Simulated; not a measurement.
# F6Pd2, r2SCAN: a self-consistent calculation at fixed positions

Program: an electronic-structure code (development build), plane waves with its own PAW datasets. The cell matches entry 2310600 of the Crystallography Open Database, at 0.985 times its volume per atom.

## Input

Lengths are in Å, energies in eV and positions fractional. Keys for the starting density, mixing and convergence are left out.

```yaml
crystal:
  lattice:
    - [2.259434, -1.646098, -4.125279]
    - [0.0, 2.795474, -4.125279]
    - [3.235884, 1.646098, 4.125279]
  atoms:
    - { symbol: F, position: [0.917, 0.583, 0.75] }
    - { symbol: F, position: [0.25, 0.917, 0.75] }
    - { symbol: F, position: [0.583, 0.25, 0.75] }
    - { symbol: F, position: [0.083, 0.417, 0.25] }
    - { symbol: F, position: [0.75, 0.083, 0.25] }
    - { symbol: F, position: [0.417, 0.75, 0.25] }
    - { symbol: Pd, position: [0.0, 0.0, 0.0] }
    - { symbol: Pd, position: [0.5, 0.5, 0.5] }
kpoints:
  mp_grid: { grid: [4, 4, 4], shift: [0.0, 0.0, 0.0] }
magnetization:
  spin_polarized: false
scf:
  occupations: { method: fermi_dirac }
  lower_state_search: "off"
hamiltonian:
  pseudopotentials: { kind: paw }
  xc: r2scan
basis:
  ecutwfc: 500
```

## Result

- Free energy: -18824.0794 eV per cell, -2353.0099 eV per atom (its zero depends on the PAW datasets)
- Energy extrapolated to zero smearing: -18824.0037 eV per cell
- Valence electrons: 78
- k-points at the start of the run: 13
- Spin: not polarised

Electrons near each atom are the smooth valence density's integral over a sphere (radii in Å: F 0.96, Pd 1.40). The spheres may overlap, only waves up to 11 Å⁻¹ are summed, and the values aren't ionic charges.

| Atom | Electrons |
|---|---|
| F 1 | 6.68 |
| F 2 | 6.68 |
| F 3 | 6.68 |
| F 4 | 6.68 |
| F 5 | 6.68 |
| F 6 | 6.68 |
| Pd 7 | 17.30 |
| Pd 8 | 17.30 |

Long-wave Fourier components of the smooth valence density, as the integral over the cell of the density times exp(-iG·r), in electrons:

| h k l | d, Å | Re | Im |
|---|---|---|---|
| 1 1 0 | 3.677 | 25.8 | 0.00 |
| 1 0 -1 | 3.677 | 25.8 | 0.00 |
| 0 1 -1 | 3.677 | 25.8 | 0.00 |
| 0 1 1 | 2.724 | 21.1 | 0.00 |
| 1 0 1 | 2.724 | 21.1 | 0.00 |
| 1 1 -2 | 2.724 | 21.1 | 0.00 |
| 1 2 -1 | 2.492 | 4.97 | 0.00 |
| 2 1 -1 | 2.492 | 4.97 | 0.00 |
| 1 -1 0 | 2.492 | 4.97 | 0.00 |
| 0 0 2 | 2.341 | -9.38 | 0.00 |
| 1 2 -2 | 2.200 | -22.7 | 0.00 |
| 1 2 0 | 2.200 | 22.7 | 0.00 |
| 1 -1 -1 | 2.200 | -22.7 | 0.00 |
| 2 1 0 | 2.200 | -22.7 | 0.00 |

This state isn't known to be the ground state.
